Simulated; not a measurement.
# Rh4Ge4Er3, PBE: a self-consistent calculation at fixed positions

Program: an electronic-structure code (development build), plane waves with its own PAW datasets. The cell is a known structure type with other elements put in, then strained and with its atoms displaced. It was generated, and needn't be a real material.

## Input

Lengths are in Å, energies in eV and positions fractional. Keys for the starting density, mixing and convergence are left out.

```yaml
crystal:
  lattice:
    - [-0.004472, -0.003102, 4.237333]
    - [0.001865, -6.732175, 0.004934]
    - [7.030307, 3.365692, -2.128559]
  atoms:
    - { symbol: Rh, position: [0.314582, 0.085657, 0.624571] }
    - { symbol: Rh, position: [0.676672, 0.897346, 0.345302] }
    - { symbol: Rh, position: [0.345987, 0.490681, 0.663362] }
    - { symbol: Rh, position: [0.688435, 0.519738, 0.349511] }
    - { symbol: Ge, position: [0.483451, 0.833413, 0.014654] }
    - { symbol: Ge, position: [0.504089, 0.192055, 0.996127] }
    - { symbol: Ge, position: [0.197944, 0.710837, 0.384559] }
    - { symbol: Ge, position: [0.774096, 0.316077, 0.580889] }
    - { symbol: Er, position: [0.987702, 0.520446, 0.005102] }
    - { symbol: Er, position: [0.150751, 0.124651, 0.276465] }
    - { symbol: Er, position: [0.872623, 0.827176, 0.729842] }
kpoints:
  mp_grid: { grid: [5, 3, 3], shift: [0.5, 0.0, 0.5] }
magnetization:
  spin_polarized: false
scf:
  occupations: { method: fermi_dirac }
  lower_state_search: "off"
hamiltonian:
  pseudopotentials: { kind: paw }
  xc: pbe
basis:
  ecutwfc: 420
```

## Result

- Free energy: -79056.7435 eV per cell, -7186.9767 eV per atom (its zero depends on the PAW datasets)
- Energy extrapolated to zero smearing: -79055.9004 eV per cell
- Valence electrons: 190
- k-points at the start of the run: 23
- Spin: not polarised

Electrons near each atom are the smooth valence density's integral over a sphere (radii in Å: Rh 1.40, Ge 1.40, Er 1.40). The spheres may overlap, only waves up to 11 Å⁻¹ are summed, and the values aren't ionic charges.

| Atom | Electrons |
|---|---|
| Rh 1 | 16.36 |
| Rh 2 | 16.56 |
| Rh 3 | 16.46 |
| Rh 4 | 16.43 |
| Ge 5 | 13.24 |
| Ge 6 | 13.00 |
| Ge 7 | 13.46 |
| Ge 8 | 13.40 |
| Er 9 | 20.06 |
| Er 10 | 20.16 |
| Er 11 | 20.09 |

Long-wave Fourier components of the smooth valence density, as its integral over the cell times exp(-iG·r), in electrons:

| h k l | d, Å | Re | Im |
|---|---|---|---|
| 0 0 1 | 7.029 | -17.9 | -4.87 |
| 0 1 0 | 6.073 | 1.21 | 8.14 |
| 0 1 -1 | 6.071 | -4.30 | 8.83 |
| 1 0 -1 | 4.059 | 2.22 | 0.49 |
| 1 0 0 | 4.055 | -1.51 | 0.31 |
| 0 1 1 | 3.847 | -4.10 | -3.50 |
| 0 1 -2 | 3.845 | 2.56 | -9.99 |
| 1 1 -1 | 3.588 | 5.04 | 4.29 |
| 1 -1 0 | 3.584 | 1.84 | -16.5 |
| 0 0 2 | 3.514 | -0.75 | 0.18 |
| 0 2 -1 | 3.366 | 18.9 | 2.41 |
| 1 1 -2 | 3.198 | -14.2 | -4.19 |
| 1 -1 -1 | 3.195 | -26.8 | -0.96 |
| 1 1 0 | 3.194 | -23.2 | -2.25 |

This state isn't known to be the ground state.
